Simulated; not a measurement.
# TiS2Li, a composed functional: a self-consistent calculation at fixed positions

Program: an electronic-structure code (development build), plane waves with its own PAW datasets. The cell is strained, with displaced atoms. It was generated, and needn't be a real material.

## Input

Lengths are in Å, energies in eV and positions fractional. Keys for the starting density, mixing and convergence are left out.

```yaml
crystal:
  lattice:
    - [3.450849, -0.094903, -0.005463]
    - [-1.807613, 3.026937, -0.029347]
    - [-0.009135, -0.061941, 5.752759]
  atoms:
    - { symbol: Ti, position: [0.961721, 0.998131, 0.000783], spin: 1.0 }
    - { symbol: S, position: [0.362528, 0.667713, 0.269815] }
    - { symbol: S, position: [0.735361, 0.360433, 0.75747] }
    - { symbol: Li, position: [0.959709, 0.935045, 0.50056] }
kpoints:
  mp_grid: { grid: [6, 6, 3], shift: [0, 0, 0] }
magnetization:
  spin_polarized: true
scf:
  occupations: { method: fermi_dirac }
hamiltonian:
  pseudopotentials: { kind: paw }
  xc: { preset: r2scan0, exx: 0.082 }
basis:
  ecutwfc: 500
```

## Result

- Free energy: -4526.4186 eV per cell, -1131.6046 eV per atom (its zero depends on the PAW datasets)
- Energy extrapolated to zero smearing: -4526.4121 eV per cell
- Valence electrons: 27
- k-points at the start of the run: 56
- Spin: collinear
- Total spin moment of the cell: about 1.0 μB

Electrons near each atom are the smooth valence density's integral over a sphere (radii in Å: Ti 1.40, S 1.32, Li 1.40). The spheres may overlap, only waves up to 11 Å⁻¹ are summed, and the values aren't ionic charges. The spin moments are the program's own, from other spheres that don't overlap.

| Atom | Electrons | Spin moment, μB |
|---|---|---|
| Ti 1 | 11.07 | 0.70 |
| S 2 | 5.54 | -0.02 |
| S 3 | 5.58 | -0.01 |
| Li 4 | 3.30 | 0.00 |

Long-wave Fourier components of the smooth valence density, as its integral over the cell times exp(-iG·r), in electrons:

| h k l | d, Å | Re | Im |
|---|---|---|---|
| 0 0 1 | 5.752 | 7.26 | -0.03 |
| 1 -1 0 | 3.057 | 6.17 | 2.06 |
| 0 1 0 | 2.976 | 5.92 | 1.11 |
| 1 0 0 | 2.914 | 6.79 | 2.82 |
| 0 0 2 | 2.876 | 3.87 | 0.79 |
| 1 -1 1 | 2.708 | 8.38 | 0.62 |
| 1 -1 -1 | 2.691 | 1.13 | 2.32 |
| 0 1 -1 | 2.667 | 1.54 | -0.59 |
| 0 1 1 | 2.620 | 8.23 | -1.27 |
| 1 0 -1 | 2.614 | 8.28 | 0.27 |
| 1 0 1 | 2.585 | 1.27 | 2.49 |
| 1 -1 2 | 2.103 | 7.41 | 0.46 |
| 0 1 -2 | 2.091 | 7.60 | 0.82 |
| 1 -1 -2 | 2.087 | 7.48 | 0.94 |

This state isn't known to be the ground state. A hybrid can settle in a wrong state on a partly filled d or f shell, so these values are doubtful.
